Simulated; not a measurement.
# Tm2Ni2Mg3, a composed functional: a self-consistent calculation at fixed positions

Program: an electronic-structure code (development build), plane waves with its own PAW datasets. The cell is a known structure type with other elements put in, at an estimated volume. It was generated, and needn't be a real material.

## Input

Lengths are in Å, energies in eV and positions fractional. Keys for the starting density, mixing and convergence are left out.

```yaml
crystal:
  lattice:
    - [3.916759, 0.0, 0.0]
    - [1.958379, -10.436191, 0.0]
    - [0.0, 0.0, -3.601256]
  atoms:
    - { symbol: Tm, position: [0.17641, 0.64718, 0.0] }
    - { symbol: Tm, position: [0.82359, 0.35282, 0.0] }
    - { symbol: Ni, position: [0.28698, 0.42604, 0.5] }
    - { symbol: Ni, position: [0.71302, 0.57396, 0.5] }
    - { symbol: Mg, position: [0.4198, 0.1604, 0.5] }
    - { symbol: Mg, position: [0.5802, 0.8396, 0.5] }
    - { symbol: Mg, position: [0.0, 0.0, 0.0] }
kpoints:
  mp_grid: { grid: [5, 2, 5], shift: [0.0, 0.5, 0.5] }
magnetization:
  spin_polarized: false
scf:
  occupations: { method: fermi_dirac }
  lower_state_search: "off"
hamiltonian:
  pseudopotentials: { kind: paw }
  xc:
    exchange: { pbe: { weight: 1.0, kappa: 1.227, mu: 0.2041 } }
    correlation: pbesol
basis:
  ecutwfc: 420
```

## Result

- Free energy: -43284.7179 eV per cell, -6183.5311 eV per atom (its zero depends on the PAW datasets)
- Energy extrapolated to zero smearing: -43284.2984 eV per cell
- Valence electrons: 112
- k-points at the start of the run: 15
- Spin: not polarised

Electrons near each atom are the smooth valence density's integral over a sphere (radii in Å: Tm 1.40, Ni 1.38, Mg 1.40). The spheres may overlap, only waves up to 11 Å⁻¹ are summed, and the values aren't ionic charges.

| Atom | Electrons |
|---|---|
| Tm 1 | 20.97 |
| Tm 2 | 20.97 |
| Ni 3 | 17.72 |
| Ni 4 | 17.72 |
| Mg 5 | 8.92 |
| Mg 6 | 8.92 |
| Mg 7 | 8.84 |

Long-wave Fourier components of the smooth valence density, as its integral over the cell times exp(-iG·r), in electrons:

| h k l | d, Å | Re | Im |
|---|---|---|---|
| 0 1 0 | 10.436 | -38.2 | 0.00 |
| 0 2 0 | 5.218 | 9.80 | 0.00 |
| 1 0 0 | 3.850 | 3.04 | 0.00 |
| 1 1 0 | 3.850 | 3.04 | 0.00 |
| 0 0 1 | 3.601 | -2.56 | 0.00 |
| 0 3 0 | 3.479 | 19.4 | 0.00 |
| 1 2 0 | 3.413 | -7.99 | 0.00 |
| 1 -1 0 | 3.413 | -7.99 | 0.00 |
| 0 1 1 | 3.404 | 5.01 | 0.00 |
| 0 1 -1 | 3.404 | 5.01 | 0.00 |
| 0 2 1 | 2.964 | -11.7 | 0.00 |
| 0 2 -1 | 2.964 | -11.7 | 0.00 |
| 1 3 0 | 2.856 | 16.4 | 0.00 |
| 1 -2 0 | 2.856 | 16.4 | 0.00 |

This state isn't known to be the ground state.
